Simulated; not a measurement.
# Si4Mn4Tb2, PBE: a self-consistent calculation at fixed positions

Program: an electronic-structure code (development build), plane waves with its own PAW datasets. The cell is strained, with displaced atoms. It was generated, and needn't be a real material.

## Input

Lengths are in Å, energies in eV and positions fractional. Keys for the starting density, mixing and convergence are left out.

```yaml
crystal:
  lattice:
    - [-1.933154, 1.995217, 5.200413]
    - [3.871406, 0.04361, -0.014459]
    - [0.08722, 7.953227, 0.043123]
  atoms:
    - { symbol: Si, position: [0.753661, 0.386138, 0.31932] }
    - { symbol: Si, position: [0.736158, 0.385617, 0.812777] }
    - { symbol: Si, position: [0.254633, 0.620048, 0.188283] }
    - { symbol: Si, position: [0.236536, 0.607985, 0.689344] }
    - { symbol: Mn, position: [0.482465, 0.258092, 0.625355] }
    - { symbol: Mn, position: [0.501077, 0.274941, 0.125544] }
    - { symbol: Mn, position: [0.497844, 0.761136, 0.875665] }
    - { symbol: Mn, position: [0.491971, 0.747333, 0.375036] }
    - { symbol: Tb, position: [0.002836, 0.986467, 0.00172] }
    - { symbol: Tb, position: [0.991402, 0.007632, 0.488914] }
kpoints:
  mp_grid: { grid: [4, 5, 3], shift: [0.5, 0.0, 0.0] }
magnetization:
  spin_polarized: true
scf:
  occupations: { method: gaussian, width: 0.0506 }
hamiltonian:
  pseudopotentials: { kind: paw }
  xc: pbe
basis:
  ecutwfc: 420
```

## Result

- Free energy: -38031.6480 eV per cell, -3803.1648 eV per atom (its zero depends on the PAW datasets)
- Energy extrapolated to zero smearing: -38031.6427 eV per cell
- Valence electrons: 114
- k-points at the start of the run: 30
- Spin: collinear
- Total spin moment of the cell: about 19.1 μB

Electrons near each atom are the smooth valence density's integral over a sphere (radii in Å: Si 1.40, Mn 1.40, Tb 1.40). The spheres may overlap, only waves up to 11 Å⁻¹ are summed, and the values aren't ionic charges. The spin moments are the program's own, from other spheres that don't overlap.

| Atom | Electrons | Spin moment, μB |
|---|---|---|
| Si 1 | 3.78 | -0.07 |
| Si 2 | 3.81 | -0.07 |
| Si 3 | 3.89 | -0.06 |
| Si 4 | 3.78 | -0.06 |
| Mn 5 | 14.88 | 1.75 |
| Mn 6 | 14.88 | 1.74 |
| Mn 7 | 14.87 | 1.77 |
| Mn 8 | 14.86 | 1.80 |
| Tb 9 | 16.75 | 5.88 |
| Tb 10 | 16.78 | 5.88 |

Long-wave Fourier components of the smooth valence density, as its integral over the cell times exp(-iG·r), in electrons:

| h k l | d, Å | Re | Im |
|---|---|---|---|
| 0 0 1 | 7.396 | -0.04 | -1.37 |
| 1 0 1 | 5.244 | 0.49 | -0.98 |
| 1 0 0 | 5.182 | -21.4 | -1.64 |
| 1 0 2 | 3.726 | 20.9 | 2.02 |
| 0 0 2 | 3.698 | 21.5 | 1.73 |
| 1 0 -1 | 3.659 | -0.87 | 1.21 |
| 1 -1 0 | 3.635 | 24.0 | 0.09 |
| 0 1 0 | 3.617 | 19.3 | 0.61 |
| 0 1 1 | 3.461 | 0.12 | 2.33 |
| 1 -1 1 | 3.410 | -0.11 | -3.82 |
| 1 -1 -1 | 3.133 | -0.58 | -1.22 |
| 0 1 -1 | 3.072 | -0.26 | 1.29 |
| 0 1 2 | 2.805 | -14.5 | 4.39 |
| 2 0 1 | 2.785 | -0.30 | -4.73 |

A later search on this cell and these settings reached a state 2.6 meV per atom lower, so the state above isn't the ground state. An open f shell has many self-consistent states, and a run often ends in a higher one.
